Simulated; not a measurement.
# Ag3Y3Ge3, PBEsol with spin-orbit coupling: a self-consistent calculation at fixed positions

Program: an electronic-structure code (development build), plane waves with its own PAW datasets. The cell is a known structure type with other elements put in, at an estimated volume. It was generated, and needn't be a real material.

## Input

Lengths are in Å, energies in eV and positions fractional. Keys for the starting density, mixing and convergence are left out.

```yaml
crystal:
  lattice:
    - [7.050982, 0.0, 0.0]
    - [-3.525491, 6.10633, 0.0]
    - [0.0, 0.0, 4.080939]
  atoms:
    - { symbol: Ag, position: [0.0, 0.0, 0.0] }
    - { symbol: "Y", position: [0.5867, 0.0, 0.0] }
    - { symbol: "Y", position: [0.4133, 0.4133, 0.0] }
    - { symbol: "Y", position: [0.0, 0.5867, 0.0] }
    - { symbol: Ge, position: [0.2467, 0.0, 0.5] }
    - { symbol: Ge, position: [0.7533, 0.7533, 0.5] }
    - { symbol: Ge, position: [0.0, 0.2467, 0.5] }
    - { symbol: Ag, position: [0.3333, 0.6667, 0.5] }
    - { symbol: Ag, position: [0.6667, 0.3333, 0.5] }
kpoints:
  mp_grid: { grid: [3, 3, 5], shift: [0.0, 0.0, 0.0] }
magnetization:
  noncollinear: true
  spin_orbit: true
scf:
  occupations: { method: fermi_dirac }
hamiltonian:
  pseudopotentials: { kind: paw_fr }
  xc: pbesol
basis:
  ecutwfc: 420
```

## Result

- Free energy: -46726.0116 eV per cell, -5191.7791 eV per atom (its zero depends on the PAW datasets)
- Energy extrapolated to zero smearing: -46725.9176 eV per cell
- Valence electrons: 132
- k-points at the start of the run: 12
- Spin: spinor wavefunctions, with every site's spin moment under 0.01 μB

Electrons near each atom are the smooth valence density's integral over a sphere (radii in Å: Ag 1.40, Y 1.40, Ge 1.40). The spheres may overlap, only waves up to 11 Å⁻¹ are summed, and the values aren't ionic charges.

| Atom | Electrons |
|---|---|
| Ag 1 | 18.38 |
| Y 2 | 8.96 |
| Y 3 | 8.96 |
| Y 4 | 8.96 |
| Ge 5 | 13.01 |
| Ge 6 | 13.01 |
| Ge 7 | 13.01 |
| Ag 8 | 18.37 |
| Ag 9 | 18.37 |

Long-wave Fourier components of the smooth valence density, as its integral over the cell times exp(-iG·r), in electrons:

| h k l | d, Å | Re | Im |
|---|---|---|---|
| 0 1 0 | 6.106 | 6.76 | 0.00 |
| 1 0 0 | 6.106 | 6.76 | 0.00 |
| 1 -1 0 | 6.106 | 6.75 | 0.00 |
| 0 0 1 | 4.081 | -27.6 | 0.00 |
| 1 1 0 | 3.526 | 24.2 | -8.74 |
| 1 -2 0 | 3.526 | 24.2 | -8.74 |
| 2 -1 0 | 3.526 | 24.2 | 8.74 |
| 0 1 1 | 3.393 | 12.3 | 0.00 |
| 0 1 -1 | 3.393 | 12.3 | 0.00 |
| 1 0 1 | 3.393 | 12.3 | 0.00 |
| 1 0 -1 | 3.393 | 12.3 | 0.00 |
| 1 -1 1 | 3.393 | 12.3 | 0.00 |
| 1 -1 -1 | 3.393 | 12.3 | 0.00 |
| 0 2 0 | 3.053 | 0.36 | 0.00 |

This state isn't known to be the ground state.
